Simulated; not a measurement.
# F6MnRb2Na, revPBE: a self-consistent calculation at fixed positions

Program: an electronic-structure code (development build), plane waves with its own PAW datasets. The cell is strained, with displaced atoms. It was generated, and needn't be a real material. It carries a charge of -2 e.

## Input

Lengths are in Å, energies in eV and positions fractional. Keys for the starting density, mixing and convergence are left out.

```yaml
crystal:
  lattice:
    - [0.009599, 5.949179, 0.005346]
    - [5.945316, 0.009599, 0.004825]
    - [2.973925, 2.975476, -4.378876]
  atoms:
    - { symbol: F, position: [0.230544, 0.222153, 0.568406] }
    - { symbol: F, position: [0.776466, 0.766898, 0.482093] }
    - { symbol: Mn, position: [0.990302, 0.986475, 0.010396] }
    - { symbol: Rb, position: [0.771639, 0.253349, 0.484395] }
    - { symbol: Rb, position: [0.249607, 0.749324, 0.510297] }
    - { symbol: F, position: [0.212599, 0.218639, 0.994135] }
    - { symbol: F, position: [0.215637, 0.769454, 0.003476] }
    - { symbol: F, position: [0.780916, 0.779926, 0.019226] }
    - { symbol: F, position: [0.760622, 0.221285, 0.006407] }
    - { symbol: Na, position: [0.506851, 0.498167, 0.000838] }
kpoints:
  mp_grid: { grid: [4, 4, 4], shift: [0.5, 0.5, 0.5] }
magnetization:
  spin_polarized: false
scf:
  occupations: { method: gaussian, width: 0.051 }
  lower_state_search: "off"
hamiltonian:
  pseudopotentials: { kind: paw }
  xc: revpbe
total_charge: -2
basis:
  ecutwfc: 420
```

## Result

- Free energy: -16784.6161 eV per cell, -1678.4616 eV per atom (its zero depends on the PAW datasets)
- Energy extrapolated to zero smearing: -16784.6066 eV per cell
- Valence electrons: 86
- k-points at the start of the run: 32
- Spin: not polarised

Electrons near each atom are the smooth valence density's integral over a sphere (radii in Å: F 0.96, Mn 1.40, Rb 1.40, Na 1.40). The spheres may overlap, only waves up to 11 Å⁻¹ are summed, and the values aren't ionic charges.

| Atom | Electrons |
|---|---|
| F 1 | 6.76 |
| F 2 | 6.74 |
| Mn 3 | 16.43 |
| Rb 4 | 7.54 |
| Rb 5 | 7.55 |
| F 6 | 6.79 |
| F 7 | 6.79 |
| F 8 | 6.85 |
| F 9 | 6.77 |
| Na 10 | 8.44 |

Long-wave Fourier components of the smooth valence density, as the integral over the cell of the density times exp(-iG·r), in electrons:

| h k l | d, Å | Re | Im |
|---|---|---|---|
| 1 0 0 | 4.927 | 12.5 | 1.21 |
| 0 1 0 | 4.924 | 11.2 | 1.11 |
| 1 0 1 | 4.919 | 12.6 | 0.00 |
| 0 1 1 | 4.917 | 11.3 | -0.19 |
| 0 0 1 | 4.384 | 21.3 | -0.05 |
| 1 1 1 | 4.212 | 22.0 | 0.66 |
| 1 -1 0 | 4.199 | 21.3 | -1.08 |
| 1 1 0 | 3.041 | 15.7 | 1.47 |
| 1 1 2 | 3.034 | 17.1 | 3.79 |
| 1 -1 -1 | 3.032 | 15.3 | -1.79 |
| 1 -1 1 | 3.032 | 15.5 | 0.16 |
| 2 0 1 | 2.975 | 15.9 | -4.43 |
| 0 2 1 | 2.973 | 15.8 | 0.25 |
| 1 0 -1 | 2.625 | 0.94 | 1.22 |

This state isn't known to be the ground state. Spin polarisation was switched off, and a magnetic state may lie much lower.
